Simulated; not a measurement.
# Zr2Si2O8B, r2SCAN: a self-consistent calculation at fixed positions

Program: an electronic-structure code (development build), plane waves with its own PAW datasets. The cell is a crystal's, with a point defect. It was generated, and needn't be a real material.

## Input

Lengths are in Å, energies in eV and positions fractional. Keys for the starting density, mixing and convergence are left out.

```yaml
crystal:
  lattice:
    - [-3.249825, 3.35307, 2.968551]
    - [3.292692, -3.287685, 2.943731]
    - [3.231086, 3.268946, -2.896485]
  atoms:
    - { symbol: Zr, position: [0.859037, 0.097713, 0.733489] }
    - { symbol: Zr, position: [0.127004, 0.865185, 0.230224] }
    - { symbol: Si, position: [0.382803, 0.662746, 0.763103] }
    - { symbol: Si, position: [0.640685, 0.389495, 0.263224] }
    - { symbol: O, position: [0.270173, 0.217155, 0.080213] }
    - { symbol: O, position: [0.164824, 0.639279, 0.925096] }
    - { symbol: O, position: [0.656777, 0.196631, 0.431982] }
    - { symbol: O, position: [0.19881, 0.267248, 0.584758] }
    - { symbol: O, position: [0.763432, 0.83944, 0.966866] }
    - { symbol: O, position: [0.788568, 0.719518, 0.442368] }
    - { symbol: O, position: [0.358497, 0.799301, 0.556726] }
    - { symbol: O, position: [0.789053, 0.374056, 0.077288] }
    - { symbol: B, position: [0.072516, 0.753474, 0.661482] }
kpoints:
  mp_grid: { grid: [4, 4, 4], shift: [0.5, 0.5, 0.0] }
magnetization:
  spin_polarized: false
scf:
  occupations: { method: fermi_dirac, width: 0.0402 }
  lower_state_search: "off"
hamiltonian:
  pseudopotentials: { kind: paw }
  xc: r2scan
basis:
  ecutwfc: 500
```

## Result

- Free energy: -14379.5735 eV per cell, -1106.1210 eV per atom (its zero depends on the PAW datasets)
- Energy extrapolated to zero smearing: -14379.5632 eV per cell
- Valence electrons: 83
- k-points at the start of the run: 32
- Spin: not polarised

Electrons near each atom are the smooth valence density's integral over a sphere (radii in Å: Zr 1.40, Si 1.40, O 0.95, B 1.15). The spheres may overlap, only waves up to 11 Å⁻¹ are summed, and the values aren't ionic charges.

| Atom | Electrons |
|---|---|
| Zr 1 | 10.39 |
| Zr 2 | 10.52 |
| Si 3 | 7.08 |
| Si 4 | 9.01 |
| O 5 | 5.89 |
| O 6 | 6.00 |
| O 7 | 5.94 |
| O 8 | 5.83 |
| O 9 | 5.89 |
| O 10 | 6.14 |
| O 11 | 6.03 |
| O 12 | 6.04 |
| B 13 | 3.38 |

Long-wave Fourier components of the smooth valence density, as its integral over the cell times exp(-iG·r), in electrons:

| h k l | d, Å | Re | Im |
|---|---|---|---|
| 1 -1 0 | 4.661 | -1.81 | -2.54 |
| 0 0 1 | 4.633 | -0.98 | 0.64 |
| 1 0 0 | 4.458 | 10.5 | 0.79 |
| 0 1 0 | 4.412 | 8.12 | 2.91 |
| 0 1 -1 | 4.362 | -3.88 | -1.94 |
| 1 0 -1 | 4.349 | 5.63 | -2.99 |
| 1 -1 1 | 3.310 | -18.2 | -1.97 |
| 1 -1 -1 | 3.262 | 20.4 | -1.69 |
| 1 1 -1 | 2.955 | 2.36 | 2.32 |
| 1 0 1 | 2.664 | 5.32 | 1.25 |
| 2 -1 0 | 2.660 | 0.92 | -0.99 |
| 0 1 1 | 2.641 | -3.42 | 1.36 |
| 1 -2 1 | 2.632 | 3.44 | 1.49 |
| 1 -2 0 | 2.631 | 1.90 | 5.29 |

This state isn't known to be the ground state.
